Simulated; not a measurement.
# Cd6Cs2Ir, PBE with spin-orbit coupling: a self-consistent calculation at fixed positions

Program: an electronic-structure code (development build), plane waves with its own PAW datasets. The cell is a known structure type with other elements put in, then strained and with its atoms displaced. It was generated, and needn't be a real material.

## Input

Lengths are in Å, energies in eV and positions fractional. Keys for the starting density, mixing and convergence are left out.

```yaml
crystal:
  lattice:
    - [6.822712, -0.16805, 0.177071]
    - [-3.556891, 6.034342, -0.057199]
    - [0.142255, 0.02907, 5.690983]
  atoms:
    - { symbol: Cd, position: [0.169247, 0.867569, 0.226476] }
    - { symbol: Cd, position: [0.175129, 0.335853, 0.219939] }
    - { symbol: Cd, position: [0.674718, 0.834293, 0.213581] }
    - { symbol: Cd, position: [0.861383, 0.181951, 0.762669] }
    - { symbol: Cd, position: [0.340279, 0.181513, 0.780095] }
    - { symbol: Cd, position: [0.799765, 0.658839, 0.800601] }
    - { symbol: Cs, position: [0.356233, 0.690949, 0.695232] }
    - { symbol: Cs, position: [0.674535, 0.34558, 0.285093] }
    - { symbol: Ir, position: [0.99908, 0.022048, 0.995898] }
kpoints:
  mp_grid: { grid: [3, 3, 3], shift: [0.5, 0.5, 0.0] }
magnetization:
  noncollinear: true
  spin_orbit: true
scf:
  occupations: { method: cold, width: 0.0187 }
hamiltonian:
  pseudopotentials: { kind: paw_fr }
  xc: pbe
basis:
  ecutwfc: 420
```

## Result

- Free energy: -72852.2127 eV per cell, -8094.6903 eV per atom (its zero depends on the PAW datasets)
- Energy extrapolated to zero smearing: -72852.2124 eV per cell
- Valence electrons: 155
- k-points at the start of the run: 14
- Spin: spinor wavefunctions, with every site's spin moment under 0.01 μB

Electrons near each atom are the smooth valence density's integral over a sphere (radii in Å: Cd 1.40, Cs 1.40, Ir 1.40). The spheres may overlap, only waves up to 11 Å⁻¹ are summed, and the values aren't ionic charges.

| Atom | Electrons |
|---|---|
| Cd 1 | 18.92 |
| Cd 2 | 19.06 |
| Cd 3 | 19.18 |
| Cd 4 | 19.05 |
| Cd 5 | 19.06 |
| Cd 6 | 18.92 |
| Cs 7 | 6.76 |
| Cs 8 | 6.76 |
| Ir 9 | 17.10 |

Long-wave Fourier components of the smooth valence density, as its integral over the cell times exp(-iG·r), in electrons:

| h k l | d, Å | Re | Im |
|---|---|---|---|
| 1 -1 0 | 6.040 | 35.0 | 2.58 |
| 0 1 0 | 5.945 | 25.6 | -5.53 |
| 1 0 0 | 5.787 | 23.7 | 0.71 |
| 0 0 1 | 5.685 | 31.2 | -0.13 |
| 1 -1 1 | 4.223 | 35.2 | -0.61 |
| 1 0 1 | 4.160 | -3.74 | 0.57 |
| 0 1 1 | 4.134 | 34.4 | -3.98 |
| 0 1 -1 | 4.084 | -4.89 | 4.36 |
| 1 -1 -1 | 4.061 | 6.90 | -0.37 |
| 1 0 -1 | 3.959 | 35.0 | 3.55 |
| 1 -2 0 | 3.501 | -9.48 | -1.73 |
| 2 -1 0 | 3.405 | -10.7 | 7.44 |
| 1 1 0 | 3.354 | -10.7 | -10.1 |
| 2 -2 0 | 3.020 | -32.5 | -0.67 |

This state isn't known to be the ground state.
